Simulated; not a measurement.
# BiC4F6, r2SCAN: a self-consistent calculation at fixed positions

Program: an electronic-structure code (development build), plane waves with its own PAW datasets. The cell is a known structure type with other elements put in, at an estimated volume. It was generated, and needn't be a real material.

## Input

Lengths are in Å, energies in eV and positions fractional. Keys for the starting density, mixing and convergence are left out.

```yaml
crystal:
  lattice:
    - [5.111019, 0.0, 0.0]
    - [-1.744378, 5.64913, 0.0]
    - [-2.181588, -2.409728, 5.737129]
  atoms:
    - { symbol: Bi, position: [0.0, 0.0, 0.0] }
    - { symbol: C, position: [0.211, 0.131, 0.8091] }
    - { symbol: C, position: [0.789, 0.869, 0.1909] }
    - { symbol: F, position: [0.3881, 0.0127, 0.7443] }
    - { symbol: F, position: [0.6119, 0.9873, 0.2557] }
    - { symbol: C, position: [0.192, 0.324, 0.7372] }
    - { symbol: C, position: [0.808, 0.676, 0.2628] }
    - { symbol: F, position: [0.3306, 0.4104, 0.617] }
    - { symbol: F, position: [0.6694, 0.5896, 0.383] }
    - { symbol: F, position: [0.028, 0.4587, 0.7829] }
    - { symbol: F, position: [0.972, 0.5413, 0.2171] }
kpoints:
  mp_grid: { grid: [4, 4, 3], shift: [0.0, 0.5, 0.0] }
magnetization:
  spin_polarized: false
scf:
  occupations: { method: fermi_dirac }
  lower_state_search: "off"
hamiltonian:
  pseudopotentials: { kind: paw }
  xc: r2scan
total_charge: 2
basis:
  ecutwfc: 500
```

## Result

- Free energy: -18270.3464 eV per cell, -1660.9406 eV per atom (its zero depends on the PAW datasets)
- Energy extrapolated to zero smearing: -18270.2592 eV per cell
- Valence electrons: 71
- k-points at the start of the run: 24
- Spin: not polarised

Electrons near each atom are the smooth valence density's integral over a sphere (radii in Å: Bi 1.40, C 1.06, F 0.96). The spheres may overlap, only waves up to 11 Å⁻¹ are summed, and the values aren't ionic charges.

| Atom | Electrons |
|---|---|
| Bi 1 | 12.70 |
| C 2 | 4.51 |
| C 3 | 4.51 |
| F 4 | 6.74 |
| F 5 | 6.74 |
| C 6 | 5.10 |
| C 7 | 5.10 |
| F 8 | 6.81 |
| F 9 | 6.81 |
| F 10 | 6.78 |
| F 11 | 6.78 |

Long-wave Fourier components of the smooth valence density, as its integral over the cell times exp(-iG·r), in electrons:

| h k l | d, Å | Re | Im |
|---|---|---|---|
| 0 0 1 | 5.737 | 6.27 | 0.00 |
| 0 1 0 | 5.208 | 2.60 | 0.00 |
| 0 1 -1 | 4.919 | -0.61 | 0.00 |
| 1 0 -1 | 4.589 | -9.86 | 0.00 |
| 1 0 0 | 4.390 | 10.6 | 0.00 |
| 1 -1 0 | 4.363 | 10.2 | 0.00 |
| 1 -1 -1 | 3.675 | 2.95 | 0.00 |
| 1 -1 1 | 3.301 | -0.53 | 0.00 |
| 0 1 1 | 3.276 | 29.2 | 0.00 |
| 1 1 -1 | 3.250 | 2.82 | 0.00 |
| 1 0 -2 | 3.103 | 10.2 | 0.00 |
| 0 1 -2 | 3.063 | 8.24 | 0.00 |
| 1 0 1 | 2.923 | 36.5 | 0.00 |
| 0 0 2 | 2.869 | -18.1 | 0.00 |

This state isn't known to be the ground state.
